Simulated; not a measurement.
# Au4Hf2In2C2Br4, PBE: a self-consistent calculation at fixed positions

Program: an electronic-structure code (development build), plane waves with its own PAW datasets. The cell is a stack of two films. It was generated, and needn't be a real material.

## Input

Lengths are in Å, energies in eV and positions fractional. Keys for the starting density, mixing and convergence are left out.

```yaml
crystal:
  lattice:
    - [4.194555, 0.02146, 0.043652]
    - [2.078692, -3.634324, 0.047787]
    - [0.206576, -0.141864, 19.714638]
  atoms:
    - { symbol: Au, position: [0.227053, 0.822704, 0.207319] }
    - { symbol: Au, position: [0.566214, 0.148344, 0.437702] }
    - { symbol: Au, position: [0.565707, 0.14093, 0.087369] }
    - { symbol: Au, position: [0.909197, 0.474142, 0.322595] }
    - { symbol: Hf, position: [0.896191, 0.478097, 0.150248] }
    - { symbol: Hf, position: [0.237496, 0.828078, 0.380169] }
    - { symbol: In, position: [0.216062, 0.821345, 0.030758] }
    - { symbol: In, position: [0.561304, 0.153169, 0.264962] }
    - { symbol: C, position: [0.651439, 0.140417, 0.529166] }
    - { symbol: C, position: [0.626821, 0.15234, 0.77452] }
    - { symbol: Br, position: [0.293807, 0.83671, 0.587924] }
    - { symbol: Br, position: [0.307457, 0.797418, 0.83334] }
    - { symbol: Br, position: [0.991846, 0.440139, 0.712153] }
    - { symbol: Br, position: [0.977552, 0.444018, 0.958556] }
kpoints:
  mp_grid: { grid: [5, 5, 1], shift: [0.0, 0.0, 0.5] }
magnetization:
  spin_polarized: false
scf:
  occupations: { method: fermi_dirac }
  lower_state_search: "off"
hamiltonian:
  pseudopotentials: { kind: paw }
  xc: pbe
basis:
  ecutwfc: 420
```

## Result

- Free energy: -106859.9818 eV per cell, -7632.8558 eV per atom (its zero depends on the PAW datasets)
- Energy extrapolated to zero smearing: -106859.8863 eV per cell
- Valence electrons: 190
- k-points at the start of the run: 13
- Spin: not polarised

Electrons near each atom are the smooth valence density's integral over a sphere (radii in Å: Au 1.40, Hf 1.40, In 1.40, C 1.06, Br 1.40). The spheres may overlap, only waves up to 11 Å⁻¹ are summed, and the values aren't ionic charges.

| Atom | Electrons |
|---|---|
| Au 1 | 18.24 |
| Au 2 | 18.32 |
| Au 3 | 18.19 |
| Au 4 | 18.22 |
| Hf 5 | 24.13 |
| Hf 6 | 24.13 |
| In 7 | 11.59 |
| In 8 | 11.84 |
| C 9 | 3.41 |
| C 10 | 2.87 |
| Br 11 | 5.83 |
| Br 12 | 5.88 |
| Br 13 | 5.84 |
| Br 14 | 6.10 |

Long-wave Fourier components of the smooth valence density, as its integral over the cell times exp(-iG·r), in electrons:

| h k l | d, Å | Re | Im |
|---|---|---|---|
| 0 0 1 | 19.710 | 2.35 | -82.8 |
| 0 0 2 | 9.855 | -13.0 | 0.38 |
| 0 0 3 | 6.570 | -0.25 | -33.7 |
| 0 0 4 | 4.928 | -23.3 | 2.36 |
| 0 0 5 | 3.942 | 16.2 | 11.3 |
| 1 0 0 | 3.651 | 1.13 | -10.4 |
| 0 1 0 | 3.645 | 7.00 | 3.77 |
| 1 1 0 | 3.619 | 6.68 | -5.46 |
| 1 0 1 | 3.598 | 9.79 | -0.71 |
| 0 1 1 | 3.593 | -9.02 | 1.14 |
| 1 0 -1 | 3.583 | 11.9 | 10.8 |
| 1 1 1 | 3.575 | -14.8 | -6.35 |
| 0 1 -1 | 3.575 | -15.6 | -2.29 |
| 1 1 -1 | 3.543 | -2.33 | -4.67 |

This state isn't known to be the ground state.
